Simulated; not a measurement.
# SnS4Cu2Re, PBEsol: a self-consistent calculation at fixed positions

Program: an electronic-structure code (development build), plane waves with its own PAW datasets. The cell is a known structure type with other elements put in, at an estimated volume. It was generated, and needn't be a real material.

## Input

Lengths are in Å, energies in eV and positions fractional. Keys for the starting density, mixing and convergence are left out.

```yaml
crystal:
  lattice:
    - [0.0, 5.482096, 0.0]
    - [5.482096, 0.0, 0.0]
    - [2.741048, 2.741048, -5.463495]
  atoms:
    - { symbol: Sn, position: [0.5, 0.5, 0.0] }
    - { symbol: S, position: [0.6301, 0.6301, 0.2572] }
    - { symbol: S, position: [0.3699, 0.8873, 0.7428] }
    - { symbol: S, position: [0.1127, 0.1127, 0.2572] }
    - { symbol: S, position: [0.8873, 0.3699, 0.7428] }
    - { symbol: Cu, position: [0.75, 0.25, 0.5] }
    - { symbol: Cu, position: [0.25, 0.75, 0.5] }
    - { symbol: Re, position: [0.0, 0.0, 0.0] }
kpoints:
  mp_grid: { grid: [4, 4, 4], shift: [0.0, 0.0, 0.0] }
magnetization:
  spin_polarized: true
  magnetic_field: -354.65
scf:
  occupations: { method: fermi_dirac }
hamiltonian:
  pseudopotentials: { kind: paw }
  xc: pbesol
basis:
  ecutwfc: 420
```

## Result

- Free energy: -33404.2630 eV per cell, -4175.5329 eV per atom (its zero depends on the PAW datasets)
- Energy extrapolated to zero smearing: -33404.1742 eV per cell
- Valence electrons: 91
- k-points at the start of the run: 13
- Spin: collinear
- Total spin moment of the cell: about -0.4 μB

Electrons near each atom are the smooth valence density's integral over a sphere (radii in Å: Sn 1.40, S 1.32, Cu 1.40, Re 1.40). The spheres may overlap, only waves up to 11 Å⁻¹ are summed, and the values aren't ionic charges. The spin moments are the program's own, from other spheres that don't overlap.

| Atom | Electrons | Spin moment, μB |
|---|---|---|
| Sn 1 | 12.43 | -0.01 |
| S 2 | 5.48 | -0.01 |
| S 3 | 5.48 | -0.01 |
| S 4 | 5.48 | -0.01 |
| S 5 | 5.48 | -0.01 |
| Cu 6 | 18.64 | -0.01 |
| Cu 7 | 18.64 | -0.01 |
| Re 8 | 13.73 | -0.15 |

Long-wave Fourier components of the smooth valence density, as its integral over the cell times exp(-iG·r), in electrons:

| h k l | d, Å | Re | Im |
|---|---|---|---|
| 0 0 1 | 5.463 | -11.8 | 0.00 |
| 0 1 0 | 4.900 | 1.42 | 0.00 |
| 0 1 1 | 4.900 | 1.42 | 0.00 |
| 1 0 0 | 4.900 | 1.42 | 0.00 |
| 1 0 1 | 4.900 | 1.42 | 0.00 |
| 1 1 1 | 3.876 | -12.0 | 0.00 |
| 1 -1 0 | 3.876 | -12.0 | 0.00 |
| 1 1 0 | 3.162 | 46.8 | -11.3 |
| 1 1 2 | 3.162 | 46.8 | 11.3 |
| 1 -1 1 | 3.162 | 46.8 | -11.3 |
| 1 -1 -1 | 3.162 | 46.8 | 11.3 |
| 0 1 2 | 3.034 | -0.32 | 0.00 |
| 0 1 -1 | 3.034 | -0.32 | 0.00 |
| 1 0 2 | 3.034 | -0.32 | 0.00 |

This state isn't known to be the ground state.
